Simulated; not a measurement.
# Pt10Eu2, PBE: a self-consistent calculation at fixed positions

Program: an electronic-structure code (development build), plane waves with its own PAW datasets. The cell is a known structure type with other elements put in, at an estimated volume. It was generated, and needn't be a real material.

## Input

Lengths are in Å, energies in eV and positions fractional. Keys for the starting density, mixing and convergence are left out.

```yaml
crystal:
  lattice:
    - [2.67437545, 4.63215219, 0.0]
    - [-2.67437545, 4.63215219, 0.0]
    - [0.0, 0.0, 8.78851817]
  atoms:
    - { symbol: Pt, position: [0.3333, 0.3334, 0.0] }
    - { symbol: Pt, position: [0.3333, 0.3334, 0.5] }
    - { symbol: Pt, position: [0.6666, 0.6667, 0.0] }
    - { symbol: Pt, position: [0.6666, 0.6667, 0.5] }
    - { symbol: Pt, position: [0.5, 0.5, 0.25] }
    - { symbol: Pt, position: [0.5, 0.5, 0.75] }
    - { symbol: Pt, position: [0.5, 0.0, 0.25] }
    - { symbol: Pt, position: [0.5, 0.0, 0.75] }
    - { symbol: Pt, position: [0.0, 0.5, 0.25] }
    - { symbol: Pt, position: [0.0, 0.5, 0.75] }
    - { symbol: Eu, position: [0.0, 0.0, 0.0] }
    - { symbol: Eu, position: [0.0, 0.0, 0.5] }
kpoints:
  mp_grid: { grid: [4, 4, 2], shift: [0.0, 0.0, 0.5] }
magnetization:
  spin_polarized: true
scf:
  occupations: { method: gaussian, width: 0.0683 }
hamiltonian:
  pseudopotentials: { kind: paw }
  xc: pbe
basis:
  ecutwfc: 420
```

## Result

- Free energy: -142770.3153 eV per cell, -11897.5263 eV per atom (its zero depends on the PAW datasets)
- Energy extrapolated to zero smearing: -142770.2885 eV per cell
- Valence electrons: 214
- k-points at the start of the run: 7
- Spin: collinear

Electrons near each atom are the smooth valence density's integral over a sphere (radii in Å: Pt 1.40, Eu 1.40). The spheres may overlap, only waves up to 11 Å⁻¹ are summed, and the values aren't ionic charges. The spin moments are the program's own, from other spheres that don't overlap.

| Atom | Electrons | Spin moment, μB |
|---|---|---|
| Pt 1 | 17.12 | -0.04 |
| Pt 2 | 17.12 | -0.04 |
| Pt 3 | 17.12 | -0.04 |
| Pt 4 | 17.12 | -0.04 |
| Pt 5 | 17.15 | -0.03 |
| Pt 6 | 17.15 | -0.03 |
| Pt 7 | 17.16 | -0.03 |
| Pt 8 | 17.16 | -0.03 |
| Pt 9 | 17.16 | -0.03 |
| Pt 10 | 17.16 | -0.03 |
| Eu 11 | 14.76 | 6.56 |
| Eu 12 | 14.76 | 6.56 |

Long-wave Fourier components of the smooth valence density, as its integral over the cell times exp(-iG·r), in electrons:

| h k l | d, Å | Re | Im |
|---|---|---|---|
| 0 1 0 | 4.632 | -31.7 | 0.01 |
| 1 0 0 | 4.632 | -31.7 | -0.01 |
| 1 1 0 | 4.632 | -31.7 | 0.00 |
| 0 0 2 | 4.394 | -2.68 | 0.00 |
| 0 1 2 | 3.188 | 20.3 | 0.01 |
| 0 1 -2 | 3.188 | 20.3 | 0.01 |
| 1 0 2 | 3.188 | 20.3 | -0.01 |
| 1 0 -2 | 3.188 | 20.3 | -0.01 |
| 1 1 2 | 3.188 | 20.3 | 0.00 |
| 1 1 -2 | 3.188 | 20.3 | 0.00 |
| 1 -1 0 | 2.674 | 36.1 | 0.02 |
| 1 2 0 | 2.674 | 36.1 | -0.01 |
| 2 1 0 | 2.674 | 36.1 | 0.01 |
| 0 2 0 | 2.316 | 46.5 | 0.01 |

This state isn't known to be the ground state.
